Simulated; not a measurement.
# F12Bi2Cd, a composed functional: a self-consistent calculation at fixed positions

Program: an electronic-structure code (development build), plane waves with its own PAW datasets. The cell is a known structure type with other elements put in, then strained and with its atoms displaced. It was generated, and needn't be a real material.

## Input

Lengths are in Å, energies in eV and positions fractional. Keys for the starting density, mixing and convergence are left out.

```yaml
crystal:
  lattice:
    - [5.377614, 0.066643, -0.03038]
    - [2.487257, 5.099786, -0.039213]
    - [0.150947, 2.255537, 8.622565]
  atoms:
    - { symbol: F, position: [0.30381, 0.246104, 0.233898] }
    - { symbol: F, position: [0.643103, 0.782292, 0.777948] }
    - { symbol: F, position: [0.139565, 0.755502, 0.310144] }
    - { symbol: F, position: [0.885673, 0.19838, 0.70198] }
    - { symbol: F, position: [0.604314, 0.821169, 0.111871] }
    - { symbol: F, position: [0.302059, 0.238182, 0.919102] }
    - { symbol: F, position: [0.800568, 0.167865, 0.387608] }
    - { symbol: F, position: [0.214675, 0.803922, 0.612394] }
    - { symbol: Bi, position: [0.69996, 0.019507, 0.21491] }
    - { symbol: Bi, position: [0.260703, 0.969741, 0.780662] }
    - { symbol: F, position: [0.677556, 0.779281, 0.429955] }
    - { symbol: F, position: [0.312514, 0.216628, 0.577272] }
    - { symbol: F, position: [0.760756, 0.209395, 0.045929] }
    - { symbol: F, position: [0.237937, 0.698419, 0.966863] }
    - { symbol: Cd, position: [0.535512, 0.469681, 0.489094] }
kpoints:
  mp_grid: { grid: [4, 4, 2], shift: [0.0, 0.5, 0.0] }
magnetization:
  spin_polarized: false
scf:
  occupations: { method: fermi_dirac }
  lower_state_search: "off"
hamiltonian:
  pseudopotentials: { kind: paw }
  xc: { exchange: { b88: 0.49, rpw86: 0.51 }, correlation: pbe }
basis:
  ecutwfc: 420
```

## Result

- Free energy: -42954.2625 eV per cell, -2863.6175 eV per atom (its zero depends on the PAW datasets)
- Energy extrapolated to zero smearing: -42954.2624 eV per cell
- Valence electrons: 134
- k-points at the start of the run: 16
- Spin: not polarised

Electrons near each atom are the smooth valence density's integral over a sphere (radii in Å: F 0.96, Bi 1.40, Cd 1.40). The spheres may overlap, only waves up to 11 Å⁻¹ are summed, and the values aren't ionic charges.

| Atom | Electrons |
|---|---|
| F 1 | 6.69 |
| F 2 | 6.75 |
| F 3 | 6.65 |
| F 4 | 6.77 |
| F 5 | 6.77 |
| F 6 | 6.59 |
| F 7 | 6.72 |
| F 8 | 6.71 |
| Bi 9 | 13.75 |
| Bi 10 | 13.43 |
| F 11 | 6.69 |
| F 12 | 6.69 |
| F 13 | 6.83 |
| F 14 | 6.64 |
| Cd 15 | 18.56 |

Long-wave Fourier components of the smooth valence density, as its integral over the cell times exp(-iG·r), in electrons:

| h k l | d, Å | Re | Im |
|---|---|---|---|
| 0 0 1 | 8.634 | -14.1 | -2.46 |
| 0 1 0 | 4.910 | 19.7 | -2.42 |
| 0 1 1 | 4.812 | 13.5 | 2.31 |
| 1 0 0 | 4.780 | -25.4 | -1.33 |
| 1 1 0 | 4.653 | 14.7 | 1.52 |
| 1 0 -1 | 4.373 | -13.7 | -9.17 |
| 1 1 1 | 4.352 | 10.6 | 5.64 |
| 0 0 2 | 4.317 | 0.25 | 1.33 |
| 1 0 1 | 4.013 | 29.1 | -0.50 |
| 1 1 -1 | 3.880 | -43.6 | 0.04 |
| 0 1 -1 | 3.875 | 16.4 | 0.43 |
| 0 1 2 | 3.734 | -37.0 | -10.3 |
| 1 1 2 | 3.405 | 18.6 | 5.68 |
| 1 0 -2 | 3.378 | -18.3 | 0.97 |

This state isn't known to be the ground state.
